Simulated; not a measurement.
# O6Li4Si2, a composed functional: a self-consistent calculation at fixed positions

Program: an electronic-structure code (development build), plane waves with its own PAW datasets. The cell is strained, with displaced atoms. It was generated, and needn't be a real material.

## Input

Lengths are in Å, energies in eV and positions fractional. Keys for the starting density, mixing and convergence are left out.

```yaml
crystal:
  lattice:
    - [-0.134172, 5.518318, -0.192367]
    - [4.935424, -2.875549, 0.152765]
    - [-0.056521, 0.166695, -4.58601]
  atoms:
    - { symbol: O, position: [0.441617, 0.256716, 0.548544] }
    - { symbol: O, position: [0.546825, 0.709632, 0.062037] }
    - { symbol: O, position: [0.176339, 0.708883, 0.55027] }
    - { symbol: O, position: [0.825343, 0.266094, 0.038435] }
    - { symbol: O, position: [0.070951, 0.009888, 0.148393] }
    - { symbol: O, position: [0.863395, 0.981833, 0.626954] }
    - { symbol: Li, position: [0.501831, 0.333372, 0.990768] }
    - { symbol: Li, position: [0.517618, 0.679756, 0.500075] }
    - { symbol: Li, position: [0.152106, 0.663479, 0.981935] }
    - { symbol: Li, position: [0.827177, 0.325771, 0.492005] }
    - { symbol: Si, position: [0.171343, 0.990117, 0.461524] }
    - { symbol: Si, position: [0.839491, 0.999855, 0.996441] }
kpoints:
  mp_grid: { grid: [4, 4, 4], shift: [0.5, 0.5, 0.0] }
magnetization:
  spin_polarized: false
scf:
  occupations: { method: fermi_dirac }
  lower_state_search: "off"
hamiltonian:
  pseudopotentials: { kind: paw }
  xc: { exchange: { b88: 0.86, rpw86: 0.14 }, correlation: lyp }
basis:
  ecutwfc: 420
```

## Result

- Free energy: -5536.7017 eV per cell, -461.3918 eV per atom (its zero depends on the PAW datasets)
- Energy extrapolated to zero smearing: -5536.7017 eV per cell
- Valence electrons: 56
- k-points at the start of the run: 32
- Spin: not polarised

Electrons near each atom are the smooth valence density's integral over a sphere (radii in Å: O 0.95, Li 1.40, Si 1.40). The spheres may overlap, only waves up to 11 Å⁻¹ are summed, and the values aren't ionic charges.

| Atom | Electrons |
|---|---|
| O 1 | 5.90 |
| O 2 | 5.84 |
| O 3 | 5.77 |
| O 4 | 5.89 |
| O 5 | 6.15 |
| O 6 | 5.92 |
| Li 7 | 3.11 |
| Li 8 | 3.48 |
| Li 9 | 3.09 |
| Li 10 | 3.23 |
| Si 11 | 7.03 |
| Si 12 | 8.21 |

Long-wave Fourier components of the smooth valence density, as the integral over the cell of the density times exp(-iG·r), in electrons:

| h k l | d, Å | Re | Im |
|---|---|---|---|
| 1 -1 0 | 4.889 | 3.37 | 2.02 |
| 0 1 0 | 4.863 | 7.19 | 0.11 |
| 1 0 0 | 4.696 | 2.85 | 1.83 |
| 0 0 1 | 4.577 | -0.59 | -0.65 |
| 1 -1 1 | 3.470 | 0.69 | 4.27 |
| 0 1 -1 | 3.369 | -0.79 | -0.24 |
| 1 0 1 | 3.362 | 0.00 | 5.37 |
| 0 1 1 | 3.298 | -1.13 | -1.47 |
| 1 -1 -1 | 3.225 | 1.10 | 7.80 |
| 1 0 -1 | 3.199 | 1.56 | 6.66 |
| 1 -2 0 | 2.853 | 18.3 | -0.01 |
| 2 -1 0 | 2.752 | -14.2 | 1.88 |
| 1 1 0 | 2.738 | 15.4 | 1.72 |
| 1 -2 1 | 2.483 | -8.92 | -7.83 |

This state isn't known to be the ground state.
